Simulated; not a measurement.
# Ni5PtMo2, r2SCAN: a self-consistent calculation at fixed positions

Program: an electronic-structure code (development build), plane waves with its own PAW datasets. The cell is a crystal's, with a point defect. It was generated, and needn't be a real material.

## Input

Lengths are in Å, energies in eV and positions fractional. Keys for the starting density, mixing and convergence are left out.

```yaml
crystal:
  lattice:
    - [5.040706, -0.012435, 0.090051]
    - [-0.010382, 4.265837, -0.031106]
    - [0.079097, -0.032725, 4.456716]
  atoms:
    - { symbol: Ni, position: [0.256832, 0.009198, 0.166878] }
    - { symbol: Ni, position: [0.749525, 0.992079, 0.146655] }
    - { symbol: Ni, position: [0.749437, 0.504392, 0.842843] }
    - { symbol: Pt, position: [0.242915, 0.489585, 0.849102] }
    - { symbol: Ni, position: [0.999062, 0.503426, 0.348426] }
    - { symbol: Ni, position: [0.499808, 0.998466, 0.65348] }
    - { symbol: Mo, position: [0.999411, 0.997777, 0.656044] }
    - { symbol: Mo, position: [0.505831, 0.501825, 0.331909] }
kpoints:
  mp_grid: { grid: [4, 4, 4], shift: [0.5, 0.0, 0.5] }
magnetization:
  spin_polarized: false
scf:
  occupations: { method: fermi_dirac }
  lower_state_search: "off"
hamiltonian:
  pseudopotentials: { kind: paw }
  xc: r2scan
basis:
  ecutwfc: 500
```

## Result

- Free energy: -51699.1078 eV per cell, -6462.3885 eV per atom (its zero depends on the PAW datasets)
- Energy extrapolated to zero smearing: -51699.0040 eV per cell
- Valence electrons: 136
- k-points at the start of the run: 32
- Spin: not polarised

Electrons near each atom are the smooth valence density's integral over a sphere (radii in Å: Ni 1.38, Pt 1.40, Mo 1.40). The spheres may overlap, only waves up to 11 Å⁻¹ are summed, and the values aren't ionic charges.

| Atom | Electrons |
|---|---|
| Ni 1 | 18.17 |
| Ni 2 | 18.09 |
| Ni 3 | 18.23 |
| Pt 4 | 17.55 |
| Ni 5 | 18.21 |
| Ni 6 | 18.16 |
| Mo 7 | 12.94 |
| Mo 8 | 12.95 |

Long-wave Fourier components of the smooth valence density, as its integral over the cell times exp(-iG·r), in electrons:

| h k l | d, Å | Re | Im |
|---|---|---|---|
| 1 0 0 | 5.038 | -0.14 | 1.86 |
| 0 0 1 | 4.454 | 5.18 | -1.85 |
| 0 1 0 | 4.266 | 1.68 | 0.14 |
| 1 0 1 | 3.398 | -3.68 | -5.66 |
| 1 0 -1 | 3.280 | 2.28 | 10.3 |
| 1 -1 0 | 3.263 | -10.1 | -3.08 |
| 1 1 0 | 3.248 | -15.5 | -2.72 |
| 0 1 -1 | 3.103 | 0.49 | 6.93 |
| 0 1 1 | 3.059 | 1.02 | -8.04 |
| 1 -1 1 | 2.676 | 10.0 | -0.33 |
| 1 1 1 | 2.639 | 7.93 | 0.12 |
| 1 1 -1 | 2.610 | 3.91 | -0.32 |
| 1 -1 -1 | 2.590 | 6.94 | 0.56 |
| 2 0 0 | 2.519 | -8.91 | -0.13 |

This state isn't known to be the ground state.
